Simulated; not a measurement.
# SeK2, PBE with spin-orbit coupling: a self-consistent calculation at fixed positions

Program: an electronic-structure code (development build), plane waves with its own PAW datasets. The cell is a known structure type with other elements put in, at an estimated volume. It was generated, and needn't be a real material.

## Input

Lengths are in Å, energies in eV and positions fractional. Keys for the starting density, mixing and convergence are left out.

```yaml
crystal:
  lattice:
    - [0.0, 3.794613, 3.794613]
    - [3.794613, 0.0, 3.794613]
    - [3.794613, 3.794613, 0.0]
  atoms:
    - { symbol: Se, position: [0.0, 0.0, 0.0] }
    - { symbol: K, position: [0.25, 0.25, 0.25] }
    - { symbol: K, position: [0.75, 0.75, 0.75] }
kpoints:
  mp_grid: { grid: [4, 4, 4], shift: [0.0, 0.0, 0.0] }
magnetization:
  noncollinear: true
  spin_orbit: true
scf:
  occupations: { method: fermi_dirac }
hamiltonian:
  pseudopotentials: { kind: paw_fr }
  xc: pbe
basis:
  ecutwfc: 420
```

## Result

- Free energy: -8548.1641 eV per cell, -2849.3880 eV per atom (its zero depends on the PAW datasets)
- Energy extrapolated to zero smearing: -8548.1641 eV per cell
- Valence electrons: 34
- k-points at the start of the run: 8
- Spin: spinor wavefunctions, with every site's spin moment under 0.01 μB

Electrons near each atom are the smooth valence density's integral over a sphere (radii in Å: Se 1.40, K 1.40). The spheres may overlap, only waves up to 11 Å⁻¹ are summed, and the values aren't ionic charges.

| Atom | Electrons |
|---|---|
| Se 1 | 15.01 |
| K 2 | 7.86 |
| K 3 | 7.86 |

Long-wave Fourier components of the smooth valence density, as its integral over the cell times exp(-iG·r), in electrons:

| h k l | d, Å | Re | Im |
|---|---|---|---|
| 0 0 1 | 4.382 | 13.5 | 0.00 |
| 0 1 0 | 4.382 | 13.5 | 0.00 |
| 1 0 0 | 4.382 | 13.5 | 0.00 |
| 1 1 1 | 4.382 | 13.5 | 0.00 |
| 0 1 1 | 3.795 | 0.48 | 0.00 |
| 1 0 1 | 3.795 | 0.48 | 0.00 |
| 1 1 0 | 3.795 | 0.48 | 0.00 |
| 0 1 -1 | 2.683 | 19.1 | 0.00 |
| 1 0 -1 | 2.683 | 19.1 | 0.00 |
| 1 1 2 | 2.683 | 19.1 | 0.00 |
| 1 2 1 | 2.683 | 19.1 | 0.00 |
| 1 -1 0 | 2.683 | 19.1 | 0.00 |
| 2 1 1 | 2.683 | 19.1 | 0.00 |
| 0 1 2 | 2.288 | 8.72 | 0.00 |

This state isn't known to be the ground state.
